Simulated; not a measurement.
# Fe6Ga6Sc, a composed functional: a self-consistent calculation at fixed positions

Program: an electronic-structure code (development build), plane waves with its own PAW datasets. The cell matches entry 1524060 of the Crystallography Open Database, at 0.972 times its volume per atom.

## Input

Lengths are in Å, energies in eV and positions fractional. Keys for the starting density, mixing and convergence are left out.

```yaml
crystal:
  lattice:
    - [0.0, 0.0, 4.961134]
    - [4.175216, -4.265347, 2.480567]
    - [4.175216, 4.265347, -2.480567]
  atoms:
    - { symbol: Fe, position: [0.5, 0.757, 0.757] }
    - { symbol: Fe, position: [0.5, 0.243, 0.243] }
    - { symbol: Ga, position: [0.335, 0.165, 0.835] }
    - { symbol: Ga, position: [0.665, 0.835, 0.165] }
    - { symbol: Ga, position: [0.0, 0.336, 0.336] }
    - { symbol: Ga, position: [0.0, 0.664, 0.664] }
    - { symbol: Sc, position: [0.0, 0.0, 0.0] }
    - { symbol: Ga, position: [0.345, 0.655, 0.345] }
    - { symbol: Ga, position: [0.655, 0.345, 0.655] }
    - { symbol: Fe, position: [0.5, 0.0, 0.5] }
    - { symbol: Fe, position: [0.0, 0.0, 0.5] }
    - { symbol: Fe, position: [0.5, 0.5, 0.0] }
    - { symbol: Fe, position: [0.0, 0.5, 0.0] }
kpoints:
  mp_grid: { grid: [4, 3, 3], shift: [0.0, 0.5, 0.5] }
magnetization:
  spin_polarized: false
scf:
  occupations: { method: methfessel_paxton, width: 0.0149 }
  lower_state_search: "off"
hamiltonian:
  pseudopotentials: { kind: paw }
  xc: { exchange: r2scan, correlation: pbesol }
basis:
  ecutwfc: 500
```

## Result

- Free energy: -51853.4658 eV per cell, -3988.7281 eV per atom (its zero depends on the PAW datasets)
- Energy extrapolated to zero smearing: -51853.4658 eV per cell
- Valence electrons: 185
- k-points at the start of the run: 14
- Spin: not polarised

Electrons near each atom are the smooth valence density's integral over a sphere (radii in Å: Fe 1.40, Ga 1.40, Sc 1.40). The spheres may overlap, only waves up to 11 Å⁻¹ are summed, and the values aren't ionic charges.

| Atom | Electrons |
|---|---|
| Fe 1 | 16.19 |
| Fe 2 | 16.19 |
| Ga 3 | 12.42 |
| Ga 4 | 12.42 |
| Ga 5 | 12.28 |
| Ga 6 | 12.28 |
| Sc 7 | 9.43 |
| Ga 8 | 12.34 |
| Ga 9 | 12.34 |
| Fe 10 | 16.14 |
| Fe 11 | 16.13 |
| Fe 12 | 16.14 |
| Fe 13 | 16.13 |

Long-wave Fourier components of the smooth valence density, as its integral over the cell times exp(-iG·r), in electrons:

| h k l | d, Å | Re | Im |
|---|---|---|---|
| 0 0 1 | 5.967 | -2.66 | 0.00 |
| 0 1 0 | 5.967 | -2.66 | 0.00 |
| 1 0 0 | 4.289 | -20.4 | 0.00 |
| 1 1 -1 | 4.289 | -20.4 | 0.00 |
| 0 1 -1 | 4.265 | -15.6 | 0.00 |
| 1 0 -1 | 4.265 | -4.12 | 0.00 |
| 1 1 0 | 4.265 | -4.12 | 0.00 |
| 0 1 1 | 4.175 | -39.8 | 0.00 |
| 1 0 1 | 3.016 | -2.06 | 0.00 |
| 1 1 -2 | 3.016 | -2.06 | 0.00 |
| 1 2 -1 | 3.016 | -2.06 | 0.00 |
| 1 -1 0 | 3.016 | -2.06 | 0.00 |
| 1 0 -2 | 2.992 | 1.04 | 0.00 |
| 1 1 1 | 2.992 | 1.05 | 0.00 |

This state isn't known to be the ground state.
